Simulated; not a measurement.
# Mg8Ca4, r2SCAN: a self-consistent calculation at fixed positions

Program: an electronic-structure code (development build), plane waves with its own PAW datasets. The cell is a slab in vacuum. It was generated, and needn't be a real material.

## Input

Lengths are in Å, energies in eV and positions fractional. Keys for the starting density, mixing and convergence are left out.

```yaml
crystal:
  lattice:
    - [6.13023, 0.0, 0.0]
    - [-0.383693, -9.908324, 0.0]
    - [0.0, 0.0, 20.70427548]
  atoms:
    - { symbol: Mg, position: [0.265855, 0.997175, 0.50416781] }
    - { symbol: Mg, position: [0.261903, 0.485604, 0.49870032] }
    - { symbol: Mg, position: [0.027092, 0.241238, 0.45449799] }
    - { symbol: Mg, position: [0.249324, 0.758203, 0.41493826] }
    - { symbol: Mg, position: [0.519106, 0.241015, 0.45980369] }
    - { symbol: Mg, position: [0.527716, 0.753095, 0.54679284] }
    - { symbol: Mg, position: [0.280712, 0.249796, 0.58647105] }
    - { symbol: Mg, position: [0.008924, 0.745418, 0.54816856] }
    - { symbol: Ca, position: [0.769506, 0.076045, 0.58239873] }
    - { symbol: Ca, position: [0.768481, 0.55178, 0.41054322] }
    - { symbol: Ca, position: [0.786173, 0.435463, 0.58945678] }
    - { symbol: Ca, position: [0.781528, 0.932015, 0.41138757] }
kpoints:
  mp_grid: { grid: [3, 2, 1], shift: [0.5, 0.5, 0.0] }
magnetization:
  spin_polarized: false
scf:
  occupations: { method: gaussian, width: 0.0184 }
  lower_state_search: "off"
hamiltonian:
  pseudopotentials: { kind: paw }
  xc: r2scan
efield:
  axis: 3
  dipole_correction: true
  amplitude: -0.133
basis:
  ecutwfc: 500
```

## Result

- Free energy: -22693.6394 eV per cell, -1891.1366 eV per atom (its zero depends on the PAW datasets)
- Energy extrapolated to zero smearing: -22693.6352 eV per cell
- Valence electrons: 120
- k-points at the start of the run: 3
- Spin: not polarised

Electrons near each atom are the smooth valence density's integral over a sphere (radii in Å: Mg 1.40, Ca 1.40). The spheres may overlap, only waves up to 11 Å⁻¹ are summed, and the values aren't ionic charges.

| Atom | Electrons |
|---|---|
| Mg 1 | 8.90 |
| Mg 2 | 8.87 |
| Mg 3 | 8.85 |
| Mg 4 | 8.80 |
| Mg 5 | 8.85 |
| Mg 6 | 8.80 |
| Mg 7 | 8.83 |
| Mg 8 | 8.82 |
| Ca 9 | 8.32 |
| Ca 10 | 8.28 |
| Ca 11 | 8.30 |
| Ca 12 | 8.30 |

Long-wave Fourier components of the smooth valence density, as its integral over the cell times exp(-iG·r), in electrons:

| h k l | d, Å | Re | Im |
|---|---|---|---|
| 0 0 1 | 20.704 | -108 | 0.56 |
| 0 0 2 | 10.352 | 77.9 | -1.09 |
| 0 1 0 | 9.908 | 0.92 | -1.83 |
| 0 1 1 | 8.938 | 5.48 | 1.37 |
| 0 1 -1 | 8.938 | -7.68 | 2.28 |
| 0 1 2 | 7.158 | -7.14 | -1.25 |
| 0 1 -2 | 7.158 | 10.1 | -2.42 |
| 0 0 3 | 6.901 | -39.4 | 1.56 |
| 1 0 0 | 6.126 | 2.24 | -2.90 |
| 1 0 1 | 5.874 | -1.63 | 4.07 |
| 1 0 -1 | 5.874 | -1.49 | 6.00 |
| 0 1 3 | 5.663 | 2.20 | 1.64 |
| 0 1 -3 | 5.663 | -5.70 | 2.14 |
| 1 -1 0 | 5.303 | 0.15 | -2.66 |

This state isn't known to be the ground state.
